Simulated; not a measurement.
# NaCs, r2SCAN: a self-consistent calculation at fixed positions

Program: an electronic-structure code (development build), plane waves with its own PAW datasets. The system is an isolated atom, molecule or cluster in a periodic box.

## Input

Lengths are in Å, energies in eV and positions fractional. Keys for the starting density, mixing and convergence are left out.

```yaml
crystal:
  lattice:
    - [11.634334, 0.0, 0.0]
    - [0.0, 13.141512, 0.0]
    - [0.0, 0.0, 11.46999]
  atoms:
    - { symbol: Na, position: [0.576968, 0.623962, 0.721552] }
    - { symbol: Cs, position: [0.333459, 0.342609, 0.63818] }
kpoints:
  mp_grid: { grid: [1, 1, 1], shift: [0.0, 0.0, 0.0] }
magnetization:
  spin_polarized: false
scf:
  occupations: { method: fermi_dirac }
  lower_state_search: "off"
hamiltonian:
  pseudopotentials: { kind: paw }
  xc: r2scan
basis:
  ecutwfc: 500
```

## Result

- Free energy: -7173.2243 eV per cell, -3586.6121 eV per atom (its zero depends on the PAW datasets)
- Energy extrapolated to zero smearing: -7173.2151 eV per cell
- Valence electrons: 18
- k-points at the start of the run: 1
- Spin: not polarised

Electrons near each atom are the smooth valence density's integral over a sphere (radii in Å: Na 1.40, Cs 1.40). The spheres may overlap, only waves up to 11 Å⁻¹ are summed, and the values aren't ionic charges.

| Atom | Electrons |
|---|---|
| Na 1 | 8.16 |
| Cs 2 | 6.65 |

Long-wave Fourier components of the smooth valence density, as its integral over the cell times exp(-iG·r), in electrons:

| h k l | d, Å | Re | Im |
|---|---|---|---|
| 0 1 0 | 13.142 | -11.0 | -0.49 |
| 1 0 0 | 11.634 | -11.9 | -2.77 |
| 0 0 1 | 11.470 | -6.70 | 14.8 |
| 1 1 0 | 8.711 | -0.36 | -1.46 |
| 1 -1 0 | 8.711 | 15.6 | 2.90 |
| 0 1 1 | 8.641 | 2.63 | -6.35 |
| 0 1 -1 | 8.641 | 4.90 | 12.1 |
| 1 0 1 | 8.168 | 4.73 | -6.91 |
| 1 0 -1 | 8.168 | 2.75 | 13.6 |
| 1 1 1 | 6.937 | 4.44 | -2.16 |
| 1 1 -1 | 6.937 | -1.54 | -2.86 |
| 1 -1 1 | 6.937 | -8.52 | 12.3 |
| 1 -1 -1 | 6.937 | -3.20 | -13.7 |
| 0 2 0 | 6.571 | -2.28 | -2.01 |

This state isn't known to be the ground state.
